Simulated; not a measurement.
# Ag3IS, PBE: a self-consistent calculation at fixed positions

Program: an electronic-structure code (development build), plane waves with its own PAW datasets. The cell is strained, with displaced atoms. It was generated, and needn't be a real material.

## Input

Lengths are in Å, energies in eV and positions fractional. Keys for the starting density, mixing and convergence are left out.

```yaml
crystal:
  lattice:
    - [4.931108, -0.015555, -0.007653]
    - [-0.015555, 4.956455, 0.004345]
    - [-0.007653, 0.004345, 4.897517]
  atoms:
    - { symbol: Ag, position: [0.53702, 0.387693, 0.039376] }
    - { symbol: Ag, position: [0.998228, 0.48617, 0.353361] }
    - { symbol: Ag, position: [0.326536, 0.019793, 0.531812] }
    - { symbol: I, position: [0.015877, 0.042647, 0.023977] }
    - { symbol: S, position: [0.57214, 0.564263, 0.525617] }
kpoints:
  mp_grid: { grid: [4, 4, 4], shift: [0.5, 0.5, 0.5] }
magnetization:
  spin_polarized: false
scf:
  occupations: { method: fermi_dirac }
  lower_state_search: "off"
hamiltonian:
  pseudopotentials: { kind: paw }
  xc: pbe
basis:
  ecutwfc: 420
```

## Result

- Free energy: -31186.5868 eV per cell, -6237.3174 eV per atom (its zero depends on the PAW datasets)
- Energy extrapolated to zero smearing: -31186.5865 eV per cell
- Valence electrons: 80
- k-points at the start of the run: 32
- Spin: not polarised

Electrons near each atom are the smooth valence density's integral over a sphere (radii in Å: Ag 1.40, I 1.40, S 1.32). The spheres may overlap, only waves up to 11 Å⁻¹ are summed, and the values aren't ionic charges.

| Atom | Electrons |
|---|---|
| Ag 1 | 18.00 |
| Ag 2 | 18.13 |
| Ag 3 | 17.96 |
| I 4 | 15.11 |
| S 5 | 5.36 |

Long-wave Fourier components of the smooth valence density, as its integral over the cell times exp(-iG·r), in electrons:

| h k l | d, Å | Re | Im |
|---|---|---|---|
| 0 1 0 | 4.956 | -3.24 | -15.7 |
| 1 0 0 | 4.931 | 2.56 | -9.76 |
| 0 0 1 | 4.897 | -0.80 | -14.9 |
| 1 -1 0 | 3.507 | 4.01 | -21.5 |
| 0 1 1 | 3.487 | -5.12 | 3.66 |
| 1 1 0 | 3.485 | 3.35 | -13.0 |
| 0 1 -1 | 3.481 | 1.85 | -24.8 |
| 1 0 -1 | 3.480 | -4.11 | 23.7 |
| 1 0 1 | 3.470 | 1.79 | 1.38 |
| 1 -1 -1 | 2.856 | 24.7 | -3.18 |
| 1 -1 1 | 2.847 | 26.3 | 8.80 |
| 1 1 -1 | 2.841 | 29.7 | 9.72 |
| 1 1 1 | 2.838 | 34.0 | 18.7 |
| 0 2 0 | 2.478 | 31.1 | 4.40 |

This state isn't known to be the ground state.
